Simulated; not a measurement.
# Ni2LaSi2, r2SCAN: a self-consistent calculation at fixed positions

Program: an electronic-structure code (development build), plane waves with its own PAW datasets. The cell is strained, with displaced atoms. It was generated, and needn't be a real material.

## Input

Lengths are in Å, energies in eV and positions fractional. Keys for the starting density, mixing and convergence are left out.

```yaml
crystal:
  lattice:
    - [0.017006, 4.214185, 0.00231]
    - [4.017141, 0.017006, 0.060565]
    - [1.945497, 2.112866, -4.842536]
  atoms:
    - { symbol: Ni, position: [0.742926, 0.245602, 0.513844] }
    - { symbol: Ni, position: [0.238878, 0.763581, 0.498524] }
    - { symbol: La, position: [0.996826, 0.005905, 0.012783] }
    - { symbol: Si, position: [0.381681, 0.372816, 0.248526] }
    - { symbol: Si, position: [0.623043, 0.613835, 0.753841] }
kpoints:
  mp_grid: { grid: [5, 5, 4], shift: [0.0, 0.0, 0.5] }
magnetization:
  spin_polarized: false
scf:
  occupations: { method: fermi_dirac, width: 0.0126 }
  lower_state_search: "off"
hamiltonian:
  pseudopotentials: { kind: paw }
  xc: r2scan
basis:
  ecutwfc: 500
```

## Result

- Free energy: -19237.0010 eV per cell, -3847.4002 eV per atom (its zero depends on the PAW datasets)
- Energy extrapolated to zero smearing: -19237.0001 eV per cell
- Valence electrons: 55
- k-points at the start of the run: 50
- Spin: not polarised

Electrons near each atom are the smooth valence density's integral over a sphere (radii in Å: Ni 1.38, La 1.40, Si 1.40). The spheres may overlap, only waves up to 11 Å⁻¹ are summed, and the values aren't ionic charges.

| Atom | Electrons |
|---|---|
| Ni 1 | 17.83 |
| Ni 2 | 17.81 |
| La 3 | 8.28 |
| Si 4 | 3.63 |
| Si 5 | 3.67 |

Long-wave Fourier components of the smooth valence density, as its integral over the cell times exp(-iG·r), in electrons:

| h k l | d, Å | Re | Im |
|---|---|---|---|
| 0 0 1 | 4.872 | -24.8 | 0.67 |
| 1 0 0 | 3.869 | 3.37 | 0.18 |
| 1 0 1 | 3.867 | 1.23 | -0.32 |
| 0 1 0 | 3.752 | 4.62 | -0.38 |
| 0 1 1 | 3.675 | 2.70 | -0.71 |
| 1 1 1 | 2.919 | -21.2 | -0.03 |
| 1 -1 0 | 2.895 | -21.1 | -2.23 |
| 1 0 -1 | 2.574 | 4.65 | 0.37 |
| 1 0 2 | 2.571 | 6.52 | -0.49 |
| 0 1 -1 | 2.563 | 1.08 | 0.15 |
| 1 1 0 | 2.529 | 27.7 | 0.65 |
| 1 -1 1 | 2.512 | 27.3 | 1.11 |
| 0 1 2 | 2.490 | 2.38 | -0.39 |
| 1 1 2 | 2.480 | 27.1 | -1.68 |

This state isn't known to be the ground state.
